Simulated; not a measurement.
# Ba2F2Zn2Sb2, PBE: a self-consistent calculation at fixed positions

Program: an electronic-structure code (development build), plane waves with its own PAW datasets. The cell is strained, with displaced atoms. It was generated, and needn't be a real material.

## Input

Lengths are in Å, energies in eV and positions fractional. Keys for the starting density, mixing and convergence are left out.

```yaml
crystal:
  lattice:
    - [4.300933, 0.140538, -0.05218]
    - [0.140538, 4.48621, 0.000122]
    - [-0.114966, 0.000268, 9.916583]
  atoms:
    - { symbol: Ba, position: [0.75228, 0.747013, 0.35598] }
    - { symbol: Ba, position: [0.271219, 0.220382, 0.642699] }
    - { symbol: F, position: [0.240687, 0.733812, 0.489526] }
    - { symbol: F, position: [0.77107, 0.245992, 0.497242] }
    - { symbol: Zn, position: [0.226323, 0.749261, 0.990144] }
    - { symbol: Zn, position: [0.729338, 0.242649, 0.991518] }
    - { symbol: Sb, position: [0.272114, 0.243433, 0.147921] }
    - { symbol: Sb, position: [0.767863, 0.728371, 0.830905] }
kpoints:
  mp_grid: { grid: [4, 4, 2], shift: [0.0, 0.0, 0.5] }
magnetization:
  spin_polarized: false
scf:
  occupations: { method: fermi_dirac }
  lower_state_search: "off"
hamiltonian:
  pseudopotentials: { kind: paw }
  xc: pbe
basis:
  ecutwfc: 420
```

## Result

- Free energy: -33131.2426 eV per cell, -4141.4053 eV per atom (its zero depends on the PAW datasets)
- Energy extrapolated to zero smearing: -33131.2283 eV per cell
- Valence electrons: 88
- k-points at the start of the run: 16
- Spin: not polarised

Electrons near each atom are the smooth valence density's integral over a sphere (radii in Å: Ba 1.40, F 0.96, Zn 1.40, Sb 1.40). The spheres may overlap, only waves up to 11 Å⁻¹ are summed, and the values aren't ionic charges.

| Atom | Electrons |
|---|---|
| Ba 1 | 7.39 |
| Ba 2 | 7.36 |
| F 3 | 6.72 |
| F 4 | 6.71 |
| Zn 5 | 11.28 |
| Zn 6 | 11.27 |
| Sb 7 | 13.27 |
| Sb 8 | 13.28 |

Long-wave Fourier components of the smooth valence density, as its integral over the cell times exp(-iG·r), in electrons:

| h k l | d, Å | Re | Im |
|---|---|---|---|
| 0 0 1 | 9.915 | 13.7 | 1.74 |
| 0 0 2 | 4.957 | 20.5 | 2.09 |
| 0 1 0 | 4.479 | -0.20 | -0.02 |
| 1 0 0 | 4.293 | 0.41 | 0.08 |
| 0 1 1 | 4.084 | -10.2 | -2.03 |
| 0 1 -1 | 4.080 | 9.89 | -0.49 |
| 1 0 -1 | 3.974 | 9.41 | -2.81 |
| 1 0 1 | 3.906 | -11.3 | 0.55 |
| 0 1 2 | 3.325 | -25.7 | -4.81 |
| 0 1 -2 | 3.321 | 26.3 | -0.13 |
| 0 0 3 | 3.305 | -5.32 | -2.08 |
| 1 0 -2 | 3.284 | 25.5 | -5.21 |
| 1 0 2 | 3.208 | -22.4 | 0.51 |
| 1 1 0 | 3.204 | 2.04 | 3.66 |

This state isn't known to be the ground state.
